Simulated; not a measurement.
# Hf4N5FK, PBE: a self-consistent calculation at fixed positions

Program: an electronic-structure code (development build), plane waves with its own PAW datasets. The cell is a known structure type with other elements put in, at an estimated volume. It was generated, and needn't be a real material.

## Input

Lengths are in Å, energies in eV and positions fractional. Keys for the starting density, mixing and convergence are left out.

```yaml
crystal:
  lattice:
    - [4.344566, 0.0, 0.0]
    - [0.0, 4.344566, 0.0]
    - [0.0, 0.0, 8.75919]
  atoms:
    - { symbol: Hf, position: [0.5, 0.0, 0.0] }
    - { symbol: Hf, position: [0.0, 0.5, 0.0] }
    - { symbol: "N", position: [0.0, 0.0, 0.0] }
    - { symbol: Hf, position: [0.5, 0.5, 0.2396] }
    - { symbol: Hf, position: [0.5, 0.5, 0.7604] }
    - { symbol: F, position: [0.5, 0.5, 0.5] }
    - { symbol: "N", position: [0.0, 0.5, 0.252] }
    - { symbol: "N", position: [0.5, 0.0, 0.252] }
    - { symbol: "N", position: [0.0, 0.5, 0.748] }
    - { symbol: "N", position: [0.5, 0.0, 0.748] }
    - { symbol: K, position: [0.0, 0.0, 0.5] }
kpoints:
  mp_grid: { grid: [4, 4, 2], shift: [0.0, 0.0, 0.0] }
magnetization:
  spin_polarized: false
scf:
  occupations: { method: fermi_dirac }
  lower_state_search: "off"
hamiltonian:
  pseudopotentials: { kind: paw }
  xc: pbe
basis:
  ecutwfc: 420
```

## Result

- Free energy: -67157.3767 eV per cell, -6105.2161 eV per atom (its zero depends on the PAW datasets)
- Energy extrapolated to zero smearing: -67157.2385 eV per cell
- Valence electrons: 145
- k-points at the start of the run: 12
- Spin: not polarised

Electrons near each atom are the smooth valence density's integral over a sphere (radii in Å: Hf 1.40, N 1.02, F 0.96, K 1.40). The spheres may overlap, only waves up to 11 Å⁻¹ are summed, and the values aren't ionic charges.

| Atom | Electrons |
|---|---|
| Hf 1 | 24.38 |
| Hf 2 | 24.38 |
| N 3 | 4.93 |
| Hf 4 | 24.21 |
| Hf 5 | 24.21 |
| F 6 | 6.70 |
| N 7 | 4.77 |
| N 8 | 4.77 |
| N 9 | 4.77 |
| N 10 | 4.77 |
| K 11 | 7.83 |

Long-wave Fourier components of the smooth valence density, as its integral over the cell times exp(-iG·r), in electrons:

| h k l | d, Å | Re | Im |
|---|---|---|---|
| 0 0 1 | 8.759 | 41.7 | 0.00 |
| 0 0 2 | 4.380 | 0.43 | 0.00 |
| 0 1 0 | 4.345 | -37.1 | 0.00 |
| 1 0 0 | 4.345 | -37.1 | 0.00 |
| 0 1 1 | 3.892 | 1.31 | 0.00 |
| 0 1 -1 | 3.892 | 1.31 | 0.00 |
| 1 0 1 | 3.892 | 1.31 | 0.00 |
| 1 0 -1 | 3.892 | 1.31 | 0.00 |
| 0 1 2 | 3.084 | 38.1 | 0.00 |
| 0 1 -2 | 3.084 | 38.1 | 0.00 |
| 1 0 2 | 3.084 | 38.1 | 0.00 |
| 1 0 -2 | 3.084 | 38.1 | 0.00 |
| 1 1 0 | 3.072 | 0.08 | 0.00 |
| 1 -1 0 | 3.072 | 0.08 | 0.00 |

This state isn't known to be the ground state.
